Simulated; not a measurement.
# AgSb2P12, RPBE: a self-consistent calculation at fixed positions

Program: an electronic-structure code (development build), plane waves with its own PAW datasets. The cell is a known structure type with other elements put in, at an estimated volume, with no exact symmetry. It was generated, and needn't be a real material.

## Input

Lengths are in Å, energies in eV and positions fractional. Keys for the starting density, mixing and convergence are left out.

```yaml
crystal:
  lattice:
    - [5.94688418, 0.04675703, -0.01367402]
    - [2.64604259, 5.66053914, -0.02647391]
    - [0.16938662, 2.58382987, 9.66892191]
  atoms:
    - { symbol: Ag, position: [0.493845, 0.503193, 0.512262] }
    - { symbol: Sb, position: [0.728301, 0.012387, 0.238372] }
    - { symbol: Sb, position: [0.274064, 0.966323, 0.769447] }
    - { symbol: P, position: [0.353504, 0.234526, 0.228344] }
    - { symbol: P, position: [0.647476, 0.777463, 0.773232] }
    - { symbol: P, position: [0.762522, 0.254165, 0.371742] }
    - { symbol: P, position: [0.230688, 0.76647, 0.626163] }
    - { symbol: P, position: [0.704225, 0.789336, 0.120892] }
    - { symbol: P, position: [0.308396, 0.222713, 0.856001] }
    - { symbol: P, position: [0.788065, 0.234731, 0.063578] }
    - { symbol: P, position: [0.200458, 0.774237, 0.931368] }
    - { symbol: P, position: [0.684849, 0.765515, 0.420664] }
    - { symbol: P, position: [0.296954, 0.232869, 0.574505] }
    - { symbol: P, position: [0.113961, 0.783613, 0.295933] }
    - { symbol: P, position: [0.879934, 0.193151, 0.710838] }
kpoints:
  mp_grid: { grid: [4, 4, 2], shift: [0.5, 0.0, 0.0] }
magnetization:
  spin_polarized: false
scf:
  occupations: { method: fermi_dirac }
  lower_state_search: "off"
hamiltonian:
  pseudopotentials: { kind: paw }
  xc: rpbe
basis:
  ecutwfc: 420
```

## Result

- Free energy: -29651.4055 eV per cell, -1976.7604 eV per atom (its zero depends on the PAW datasets)
- Energy extrapolated to zero smearing: -29651.2035 eV per cell
- Valence electrons: 109
- k-points at the start of the run: 16
- Spin: not polarised

Electrons near each atom are the smooth valence density's integral over a sphere (radii in Å: Ag 1.40, Sb 1.40, P 1.39). The spheres may overlap, only waves up to 11 Å⁻¹ are summed, and the values aren't ionic charges.

| Atom | Electrons |
|---|---|
| Ag 1 | 18.48 |
| Sb 2 | 15.03 |
| Sb 3 | 15.23 |
| P 4 | 4.59 |
| P 5 | 4.66 |
| P 6 | 4.39 |
| P 7 | 4.67 |
| P 8 | 4.52 |
| P 9 | 4.53 |
| P 10 | 4.48 |
| P 11 | 4.87 |
| P 12 | 4.56 |
| P 13 | 4.42 |
| P 14 | 4.51 |
| P 15 | 4.47 |

Long-wave Fourier components of the smooth valence density, as its integral over the cell times exp(-iG·r), in electrons:

| h k l | d, Å | Re | Im |
|---|---|---|---|
| 0 0 1 | 9.679 | -16.4 | 1.78 |
| 0 1 0 | 5.454 | 14.4 | 2.04 |
| 0 1 1 | 5.372 | 15.8 | -0.41 |
| 1 0 0 | 5.342 | -21.0 | -0.46 |
| 1 1 0 | 5.096 | 16.3 | 0.98 |
| 1 0 -1 | 4.882 | -13.3 | 2.10 |
| 0 0 2 | 4.839 | -12.1 | -0.83 |
| 1 1 1 | 4.805 | 12.5 | 2.51 |
| 1 0 1 | 4.496 | 42.6 | -0.53 |
| 0 1 -1 | 4.306 | 21.1 | 0.57 |
| 1 1 -1 | 4.261 | -40.8 | -2.76 |
| 0 1 2 | 4.187 | -40.3 | 2.35 |
| 1 1 2 | 3.795 | 19.4 | -2.47 |
| 1 0 -2 | 3.774 | -15.4 | -2.14 |

This state isn't known to be the ground state.
